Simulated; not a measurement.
# CPt, r2SCAN: a self-consistent calculation at fixed positions

Program: an electronic-structure code (development build), plane waves with its own PAW datasets. The cell is a known structure type with other elements put in, then strained and with its atoms displaced. It was generated, and needn't be a real material.

## Input

Lengths are in Å, energies in eV and positions fractional. Keys for the starting density, mixing and convergence are left out.

```yaml
crystal:
  lattice:
    - [0.032693, 2.097887, 2.105014]
    - [2.142505, 0.00599, 2.131716]
    - [2.158918, 2.141003, -0.010423]
  atoms:
    - { symbol: C, position: [0.010518, 0.924786, 0.041464] }
    - { symbol: Pt, position: [0.492614, 0.573167, 0.50333] }
kpoints:
  mp_grid: { grid: [7, 7, 7], shift: [0.5, 0.0, 0.5] }
magnetization:
  spin_polarized: false
scf:
  occupations: { method: fermi_dirac }
  lower_state_search: "off"
hamiltonian:
  pseudopotentials: { kind: paw }
  xc: r2scan
basis:
  ecutwfc: 500
```

## Result

- Free energy: -12785.0458 eV per cell, -6392.5229 eV per atom (its zero depends on the PAW datasets)
- Energy extrapolated to zero smearing: -12785.0401 eV per cell
- Valence electrons: 22
- k-points at the start of the run: 172
- Spin: not polarised

Electrons near each atom are the smooth valence density's integral over a sphere (radii in Å: C 1.06, Pt 1.40). The spheres may overlap, only waves up to 11 Å⁻¹ are summed, and the values aren't ionic charges.

| Atom | Electrons |
|---|---|
| C 1 | 4.35 |
| Pt 2 | 17.92 |

Long-wave Fourier components of the smooth valence density, as its integral over the cell times exp(-iG·r), in electrons:

| h k l | d, Å | Re | Im |
|---|---|---|---|
| 0 0 1 | 2.480 | -7.07 | -0.33 |
| 1 1 1 | 2.464 | -6.11 | 4.02 |
| 0 1 0 | 2.455 | -6.11 | 4.77 |
| 1 0 0 | 2.414 | -6.78 | -0.53 |
| 0 1 1 | 2.134 | 7.71 | -3.03 |
| 1 1 0 | 2.123 | 7.79 | -2.34 |
| 1 0 1 | 2.116 | 8.32 | -0.25 |
| 1 1 2 | 1.520 | 3.64 | -1.59 |
| 0 1 -1 | 1.512 | 3.40 | -1.12 |
| 1 2 1 | 1.511 | 2.47 | -2.34 |
| 1 0 -1 | 1.499 | 3.85 | 0.32 |
| 2 1 1 | 1.486 | 3.48 | -1.19 |
| 1 -1 0 | 1.485 | 3.18 | 1.32 |
| 1 2 2 | 1.294 | -1.09 | 1.65 |

This state isn't known to be the ground state.
